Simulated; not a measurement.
# Ir2TbSi2, r2SCAN: a self-consistent calculation at fixed positions

Program: an electronic-structure code (development build), plane waves with its own PAW datasets. The cell is a known structure type with other elements put in, then strained and with its atoms displaced. It was generated, and needn't be a real material.

## Input

Lengths are in Å, energies in eV and positions fractional. Keys for the starting density, mixing and convergence are left out.

```yaml
crystal:
  lattice:
    - [0.000668, 4.160355, -0.003753]
    - [4.128762, 0.000668, -0.002682]
    - [2.067808, 2.084839, -4.794812]
  atoms:
    - { symbol: Ir, position: [0.71216, 0.24696, 0.556627] }
    - { symbol: Ir, position: [0.230323, 0.706054, 0.533332] }
    - { symbol: Tb, position: [0.929684, 0.014559, 0.969564] }
    - { symbol: Si, position: [0.423546, 0.350681, 0.262105] }
    - { symbol: Si, position: [0.647481, 0.609911, 0.717206] }
kpoints:
  mp_grid: { grid: [5, 5, 4], shift: [0.5, 0.0, 0.0] }
magnetization:
  spin_polarized: false
scf:
  occupations: { method: fermi_dirac }
  lower_state_search: standard
hamiltonian:
  pseudopotentials: { kind: paw }
  xc: r2scan
basis:
  ecutwfc: 500
```

## Result

- Free energy: -35129.3985 eV per cell, -7025.8797 eV per atom (its zero depends on the PAW datasets)
- Energy extrapolated to zero smearing: -35129.3310 eV per cell
- Valence electrons: 61
- k-points at the start of the run: 51
- Spin: not polarised

Electrons near each atom are the smooth valence density's integral over a sphere (radii in Å: Ir 1.40, Tb 1.40, Si 1.40). The spheres may overlap, only waves up to 11 Å⁻¹ are summed, and the values aren't ionic charges.

| Atom | Electrons |
|---|---|
| Ir 1 | 16.66 |
| Ir 2 | 16.47 |
| Tb 3 | 16.99 |
| Si 4 | 3.83 |
| Si 5 | 5.14 |

Long-wave Fourier components of the smooth valence density, as the integral over the cell of the density times exp(-iG·r), in electrons:

| h k l | d, Å | Re | Im |
|---|---|---|---|
| 0 0 1 | 4.792 | -11.9 | 10.5 |
| 1 0 1 | 3.819 | 8.61 | 8.44 |
| 1 0 0 | 3.814 | 8.17 | 6.26 |
| 0 1 1 | 3.794 | 16.1 | 0.24 |
| 0 1 0 | 3.790 | 7.91 | -2.02 |
| 1 1 1 | 2.931 | -7.68 | 4.94 |
| 1 -1 0 | 2.930 | -7.63 | 4.36 |
| 1 0 2 | 2.536 | 9.23 | 6.73 |
| 1 0 -1 | 2.531 | 12.5 | 3.19 |
| 0 1 2 | 2.528 | 6.42 | 4.98 |
| 0 1 -1 | 2.525 | 11.3 | -2.31 |
| 1 1 2 | 2.503 | 22.3 | 2.86 |
| 1 -1 1 | 2.500 | 22.7 | 2.72 |
| 1 -1 -1 | 2.499 | 24.1 | 8.24 |

This state isn't known to be the ground state. Spin polarisation was switched off, and a magnetic state may lie much lower.
